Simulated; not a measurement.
# Sr4Bi2, r2SCAN: a self-consistent calculation at fixed positions

Program: an electronic-structure code (development build), plane waves with its own PAW datasets. The cell is strained, with displaced atoms. It was generated, and needn't be a real material.

## Input

Lengths are in Å, energies in eV and positions fractional. Keys for the starting density, mixing and convergence are left out.

```yaml
crystal:
  lattice:
    - [0.001183, 5.156608, 0.080411]
    - [5.102784, 0.001183, -0.067718]
    - [2.671471, 2.437013, -9.248166]
  atoms:
    - { symbol: Sr, position: [0.5005, 0.009291, 0.98456] }
    - { symbol: Sr, position: [0.978311, 0.505991, 0.997334] }
    - { symbol: Sr, position: [0.283473, 0.359322, 0.311012] }
    - { symbol: Sr, position: [0.675144, 0.765552, 0.657318] }
    - { symbol: Bi, position: [0.136299, 0.184358, 0.703622] }
    - { symbol: Bi, position: [0.891597, 0.837647, 0.280557] }
kpoints:
  mp_grid: { grid: [4, 4, 2], shift: [0.5, 0.0, 0.5] }
magnetization:
  spin_polarized: false
scf:
  occupations: { method: fermi_dirac }
  lower_state_search: "off"
hamiltonian:
  pseudopotentials: { kind: paw }
  xc: r2scan
basis:
  ecutwfc: 500
```

## Result

- Free energy: -39047.5147 eV per cell, -6507.9191 eV per atom (its zero depends on the PAW datasets)
- Energy extrapolated to zero smearing: -39047.4939 eV per cell
- Valence electrons: 70
- k-points at the start of the run: 16
- Spin: not polarised

Electrons near each atom are the smooth valence density's integral over a sphere (radii in Å: Sr 1.40, Bi 1.40). The spheres may overlap, only waves up to 11 Å⁻¹ are summed, and the values aren't ionic charges.

| Atom | Electrons |
|---|---|
| Sr 1 | 8.02 |
| Sr 2 | 8.03 |
| Sr 3 | 7.99 |
| Sr 4 | 7.96 |
| Bi 5 | 12.95 |
| Bi 6 | 12.98 |

Long-wave Fourier components of the smooth valence density, as the integral over the cell of the density times exp(-iG·r), in electrons:

| h k l | d, Å | Re | Im |
|---|---|---|---|
| 0 0 1 | 9.249 | 2.97 | -0.14 |
| 1 0 0 | 5.006 | 12.1 | -1.16 |
| 0 1 1 | 4.951 | 7.91 | 2.98 |
| 1 0 1 | 4.926 | 2.30 | -2.23 |
| 0 1 0 | 4.885 | 6.88 | 0.68 |
| 0 0 2 | 4.624 | -14.1 | -1.97 |
| 1 0 -1 | 4.016 | -5.56 | 4.10 |
| 0 1 2 | 3.982 | -5.93 | -1.89 |
| 1 0 2 | 3.896 | -8.80 | 3.31 |
| 0 1 -1 | 3.881 | -9.48 | -3.74 |
| 1 1 1 | 3.628 | 17.9 | -4.47 |
| 1 -1 0 | 3.624 | 16.9 | 3.94 |
| 1 -1 -1 | 3.421 | -13.0 | -2.52 |
| 1 1 0 | 3.381 | -23.3 | 2.79 |

This state isn't known to be the ground state.
